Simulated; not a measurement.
# Cl4Be2, revPBE: a self-consistent calculation at fixed positions

Program: an electronic-structure code (development build), plane waves with its own PAW datasets. The cell is a known structure type with other elements put in, then strained and with its atoms displaced. It was generated, and needn't be a real material.

## Input

Lengths are in Å, energies in eV and positions fractional. Keys for the starting density, mixing and convergence are left out.

```yaml
crystal:
  lattice:
    - [0.120888, -0.104524, 5.20519]
    - [5.345701, -0.044335, 0.121455]
    - [2.570989, 4.973681, -2.63997]
  atoms:
    - { symbol: Cl, position: [0.147047, 0.068781, 0.225716] }
    - { symbol: Cl, position: [0.875019, 0.905634, 0.720608] }
    - { symbol: Cl, position: [0.349705, 0.343251, 0.750271] }
    - { symbol: Cl, position: [0.600818, 0.6824, 0.20768] }
    - { symbol: Be, position: [0.284619, 0.01624, 0.002975] }
    - { symbol: Be, position: [0.754607, 0.038356, 0.016369] }
kpoints:
  mp_grid: { grid: [4, 4, 4], shift: [0.0, 0.0, 0.5] }
magnetization:
  spin_polarized: false
scf:
  occupations: { method: fermi_dirac, width: 0.0209 }
  lower_state_search: "off"
hamiltonian:
  pseudopotentials: { kind: paw }
  xc: revpbe
basis:
  ecutwfc: 420
```

## Result

- Free energy: -4523.1067 eV per cell, -753.8511 eV per atom (its zero depends on the PAW datasets)
- Energy extrapolated to zero smearing: -4523.1067 eV per cell
- Valence electrons: 32
- k-points at the start of the run: 32
- Spin: not polarised

Electrons near each atom are the smooth valence density's integral over a sphere (radii in Å: Cl 1.28, Be 1.31). The spheres may overlap, only waves up to 11 Å⁻¹ are summed, and the values aren't ionic charges.

| Atom | Electrons |
|---|---|
| Cl 1 | 6.38 |
| Cl 2 | 6.19 |
| Cl 3 | 6.30 |
| Cl 4 | 6.32 |
| Be 5 | 2.81 |
| Be 6 | 2.10 |

Long-wave Fourier components of the smooth valence density, as its integral over the cell times exp(-iG·r), in electrons:

| h k l | d, Å | Re | Im |
|---|---|---|---|
| 0 0 1 | 4.940 | 3.54 | 0.20 |
| 0 1 0 | 4.729 | 6.25 | 0.91 |
| 1 0 -1 | 4.677 | -1.01 | -2.18 |
| 0 1 1 | 4.669 | 5.25 | -1.21 |
| 1 0 0 | 4.527 | -0.57 | -1.56 |
| 1 1 0 | 3.813 | -0.77 | -0.18 |
| 1 -1 -1 | 3.643 | 1.08 | -1.15 |
| 1 1 -1 | 3.078 | 13.5 | -1.55 |
| 1 1 1 | 2.962 | -13.4 | -2.69 |
| 1 -1 -2 | 2.957 | -12.9 | 3.16 |
| 1 -1 0 | 2.908 | 12.4 | 0.51 |
| 1 0 -2 | 2.833 | -1.06 | 1.41 |
| 0 1 -1 | 2.823 | -2.12 | 0.94 |
| 0 1 2 | 2.784 | 0.05 | -1.79 |

This state isn't known to be the ground state.
